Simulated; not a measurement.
# YSe, PBE: a self-consistent calculation at fixed positions

Program: an electronic-structure code (development build), plane waves with its own PAW datasets. The cell is a known structure type with other elements put in, then strained and with its atoms displaced. It was generated, and needn't be a real material.

## Input

Lengths are in Å, energies in eV and positions fractional. Keys for the starting density, mixing and convergence are left out.

```yaml
crystal:
  lattice:
    - [-0.061899, 2.973423, 2.853655]
    - [2.874748, -0.050233, 2.841989]
    - [2.857127, 2.944136, -0.032611]
  atoms:
    - { symbol: "Y", position: [0.131487, 0.977389, 0.044918] }
    - { symbol: Se, position: [0.558172, 0.504606, 0.481605] }
kpoints:
  mp_grid: { grid: [5, 5, 5], shift: [0.0, 0.5, 0.5] }
magnetization:
  spin_polarized: false
scf:
  occupations: { method: fermi_dirac }
  lower_state_search: "off"
hamiltonian:
  pseudopotentials: { kind: paw }
  xc: pbe
basis:
  ecutwfc: 420
```

## Result

- Free energy: -9320.8458 eV per cell, -4660.4229 eV per atom (its zero depends on the PAW datasets)
- Energy extrapolated to zero smearing: -9320.8271 eV per cell
- Valence electrons: 27
- k-points at the start of the run: 63
- Spin: not polarised

Electrons near each atom are the smooth valence density's integral over a sphere (radii in Å: Y 1.40, Se 1.40). The spheres may overlap, only waves up to 11 Å⁻¹ are summed, and the values aren't ionic charges.

| Atom | Electrons |
|---|---|
| Y 1 | 8.97 |
| Se 2 | 15.24 |

Long-wave Fourier components of the smooth valence density, as its integral over the cell times exp(-iG·r), in electrons:

| h k l | d, Å | Re | Im |
|---|---|---|---|
| 1 0 0 | 3.404 | -6.97 | -0.23 |
| 0 1 0 | 3.384 | -5.86 | 1.20 |
| 0 0 1 | 3.360 | -5.94 | -3.03 |
| 1 1 1 | 3.309 | -7.86 | -1.66 |
| 1 0 1 | 2.983 | 12.8 | -7.36 |
| 0 1 1 | 2.896 | 15.6 | 0.21 |
| 1 1 0 | 2.864 | 13.6 | -7.20 |
| 1 -1 0 | 2.107 | 9.50 | -5.26 |
| 0 1 -1 | 2.074 | 10.7 | 0.08 |
| 2 1 1 | 2.058 | 5.75 | -7.73 |
| 1 0 -1 | 2.052 | 9.65 | -5.24 |
| 1 1 2 | 2.050 | 8.83 | -4.12 |
| 1 2 1 | 2.021 | 9.48 | -4.51 |
| 1 -1 1 | 1.802 | -5.98 | -0.60 |

This state isn't known to be the ground state.
